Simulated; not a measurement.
# Lu5P4, PBE0: a self-consistent calculation at fixed positions

Program: an electronic-structure code (development build), plane waves with its own PAW datasets. The cell is a known structure type with other elements put in, at an estimated volume. It was generated, and needn't be a real material.

## Input

Lengths are in Å, energies in eV and positions fractional. Keys for the starting density, mixing and convergence are left out.

```yaml
crystal:
  lattice:
    - [0.0, 0.0, 3.55736]
    - [5.081239, -5.081239, 1.77868]
    - [5.081239, 5.081239, -1.77868]
  atoms:
    - { symbol: Lu, position: [0.0, 0.0, 0.0] }
    - { symbol: P, position: [0.284, 0.7678, 0.3358] }
    - { symbol: P, position: [0.0518, 0.6642, 0.7678] }
    - { symbol: P, position: [0.716, 0.2322, 0.6642] }
    - { symbol: P, position: [0.9482, 0.3358, 0.2322] }
    - { symbol: Lu, position: [0.3682, 0.9368, 0.6732] }
    - { symbol: Lu, position: [0.305, 0.3268, 0.9368] }
    - { symbol: Lu, position: [0.6318, 0.0632, 0.3268] }
    - { symbol: Lu, position: [0.695, 0.6732, 0.0632] }
kpoints:
  mp_grid: { grid: [3, 2, 2], shift: [0, 0, 0] }
magnetization:
  spin_polarized: false
scf:
  occupations: { method: fermi_dirac }
hamiltonian:
  pseudopotentials: { kind: paw }
  xc: pbe0
basis:
  ecutwfc: 420
```

## Result

The hybrid ran on the mesh above. Its free energy and density were then corrected to a 5×3×3 mesh, by adding the change that a PBE run showed between the two meshes.

- Free energy: -76680.5038 eV per cell, -8520.0560 eV per atom (its zero depends on the PAW datasets)
- Valence electrons: 145
- k-points at the start of the run: 8
- Spin: not polarised

Electrons near each atom are the smooth valence density's integral over a sphere (radii in Å: Lu 1.40, P 1.39). The spheres may overlap, only waves up to 11 Å⁻¹ are summed, and the values aren't ionic charges.

| Atom | Electrons |
|---|---|
| Lu 1 | 23.24 |
| P 2 | 4.64 |
| P 3 | 4.65 |
| P 4 | 4.64 |
| P 5 | 4.65 |
| Lu 6 | 23.10 |
| Lu 7 | 23.11 |
| Lu 8 | 23.10 |
| Lu 9 | 23.11 |

Long-wave Fourier components of the smooth valence density, as its integral over the cell times exp(-iG·r), in electrons:

| h k l | d, Å | Re | Im |
|---|---|---|---|
| 0 0 1 | 7.186 | 40.8 | 0.00 |
| 0 1 0 | 7.186 | 40.8 | 0.00 |
| 0 1 1 | 5.081 | -15.8 | 0.00 |
| 0 1 -1 | 5.081 | -15.8 | 0.00 |
| 0 0 2 | 3.593 | 16.5 | 0.00 |
| 0 2 0 | 3.593 | 16.5 | 0.00 |
| 1 0 0 | 3.358 | -15.6 | 0.00 |
| 1 0 -1 | 3.358 | -15.6 | 0.00 |
| 1 1 0 | 3.358 | -15.6 | 0.00 |
| 1 1 -1 | 3.358 | -15.6 | 0.00 |
| 0 1 2 | 3.214 | 18.5 | 0.00 |
| 0 1 -2 | 3.214 | -40.0 | 0.00 |
| 0 2 1 | 3.214 | -39.9 | 0.00 |
| 0 2 -1 | 3.214 | 18.5 | 0.00 |

This state isn't known to be the ground state.
